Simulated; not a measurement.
# Bi2P2, PBE: a self-consistent calculation at fixed positions

Program: an electronic-structure code (development build), plane waves with its own PAW datasets. The cell is a slab in vacuum. It was generated, and needn't be a real material.

## Input

Lengths are in Å, energies in eV and positions fractional. Keys for the starting density, mixing and convergence are left out.

```yaml
crystal:
  lattice:
    - [4.524032, 0.0, 0.0]
    - [0.021308, -6.416406, 0.0]
    - [0.0, 0.0, 14.696853]
  atoms:
    - { symbol: Bi, position: [0.245246, 0.242808, 0.084012] }
    - { symbol: Bi, position: [0.754011, 0.756861, 0.232841] }
    - { symbol: P, position: [0.753278, 0.500264, 0.075738] }
    - { symbol: P, position: [0.243061, 0.00366, 0.224413] }
kpoints:
  mp_grid: { grid: [4, 3, 1], shift: [0.5, 0.5, 0.0] }
magnetization:
  spin_polarized: false
scf:
  occupations: { method: fermi_dirac }
  lower_state_search: "off"
hamiltonian:
  pseudopotentials: { kind: paw }
  xc: pbe
basis:
  ecutwfc: 420
```

## Result

- Free energy: -26302.4830 eV per cell, -6575.6208 eV per atom (its zero depends on the PAW datasets)
- Energy extrapolated to zero smearing: -26302.4800 eV per cell
- Valence electrons: 40
- k-points at the start of the run: 6
- Spin: not polarised

Electrons near each atom are the smooth valence density's integral over a sphere (radii in Å: Bi 1.40, P 1.39). The spheres may overlap, only waves up to 11 Å⁻¹ are summed, and the values aren't ionic charges.

| Atom | Electrons |
|---|---|
| Bi 1 | 12.77 |
| Bi 2 | 12.70 |
| P 3 | 4.15 |
| P 4 | 4.31 |

Long-wave Fourier components of the smooth valence density, as its integral over the cell times exp(-iG·r), in electrons:

| h k l | d, Å | Re | Im |
|---|---|---|---|
| 0 0 1 | 14.697 | 19.1 | -28.6 |
| 0 0 2 | 7.348 | -7.91 | -19.0 |
| 0 1 0 | 6.416 | 1.13 | -0.10 |
| 0 1 1 | 5.880 | 3.54 | -12.1 |
| 0 1 -1 | 5.880 | -8.22 | -6.33 |
| 0 0 3 | 4.899 | -4.86 | -0.96 |
| 0 1 2 | 4.833 | -12.8 | -15.2 |
| 0 1 -2 | 4.833 | 1.92 | -17.6 |
| 1 0 0 | 4.524 | 0.81 | -0.04 |
| 1 0 1 | 4.324 | 3.90 | -6.34 |
| 1 0 -1 | 4.324 | -3.15 | -5.16 |
| 0 1 3 | 3.894 | -20.9 | 2.04 |
| 0 1 -3 | 3.894 | 17.4 | -8.07 |
| 1 0 2 | 3.853 | -5.27 | -10.7 |

This state isn't known to be the ground state.
